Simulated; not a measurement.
# Sb2Eu2Ta2F2, PBE: a self-consistent calculation at fixed positions

Program: an electronic-structure code (development build), plane waves with its own PAW datasets. The cell is a known structure type with other elements put in, at an estimated volume. It was generated, and needn't be a real material.

## Input

Lengths are in Å, energies in eV and positions fractional. Keys for the starting density, mixing and convergence are left out.

```yaml
crystal:
  lattice:
    - [4.313914, 0.0, 0.0]
    - [0.0, 4.313914, 0.0]
    - [0.0, 0.0, 9.439692]
  atoms:
    - { symbol: Sb, position: [0.0, 0.5, 0.31903] }
    - { symbol: Sb, position: [0.5, 0.0, 0.68097] }
    - { symbol: Eu, position: [0.5, 0.0, 0.13954] }
    - { symbol: Eu, position: [0.0, 0.5, 0.86046] }
    - { symbol: Ta, position: [0.0, 0.0, 0.5] }
    - { symbol: Ta, position: [0.5, 0.5, 0.5] }
    - { symbol: F, position: [0.5, 0.5, 0.0] }
    - { symbol: F, position: [0.0, 0.0, 0.0] }
kpoints:
  mp_grid: { grid: [4, 4, 2], shift: [0.5, 0.5, 0.5] }
magnetization:
  spin_polarized: false
scf:
  occupations: { method: fermi_dirac, width: 0.0107 }
  lower_state_search: "off"
hamiltonian:
  pseudopotentials: { kind: paw }
  xc: pbe
basis:
  ecutwfc: 420
```

## Result

- Free energy: -51975.5275 eV per cell, -6496.9409 eV per atom (its zero depends on the PAW datasets)
- Energy extrapolated to zero smearing: -51975.5077 eV per cell
- Valence electrons: 104
- k-points at the start of the run: 3
- Spin: not polarised

Electrons near each atom are the smooth valence density's integral over a sphere (radii in Å: Sb 1.40, Eu 1.40, Ta 1.40, F 0.96). The spheres may overlap, only waves up to 11 Å⁻¹ are summed, and the values aren't ionic charges.

| Atom | Electrons |
|---|---|
| Sb 1 | 13.42 |
| Sb 2 | 13.42 |
| Eu 3 | 14.67 |
| Eu 4 | 14.67 |
| Ta 5 | 11.20 |
| Ta 6 | 11.20 |
| F 7 | 6.70 |
| F 8 | 6.70 |

Long-wave Fourier components of the smooth valence density, as its integral over the cell times exp(-iG·r), in electrons:

| h k l | d, Å | Re | Im |
|---|---|---|---|
| 0 0 1 | 9.440 | -2.16 | 0.00 |
| 0 0 2 | 4.720 | 11.8 | 0.00 |
| 0 1 1 | 3.924 | 0.00 | 1.46 |
| 0 1 -1 | 3.924 | 0.00 | -1.46 |
| 1 0 1 | 3.924 | 0.00 | -1.46 |
| 1 0 -1 | 3.924 | 0.00 | 1.46 |
| 0 1 2 | 3.184 | 0.00 | -34.1 |
| 0 1 -2 | 3.184 | 0.00 | 34.1 |
| 1 0 2 | 3.184 | 0.00 | 34.1 |
| 1 0 -2 | 3.184 | 0.00 | -34.1 |
| 0 0 3 | 3.147 | -2.41 | 0.00 |
| 1 1 0 | 3.050 | -13.4 | 0.00 |
| 1 -1 0 | 3.050 | -13.4 | 0.00 |
| 1 1 1 | 2.903 | -6.48 | 0.00 |

A later search on this cell and these settings reached a state 22 meV per atom lower, so the state above isn't the ground state.
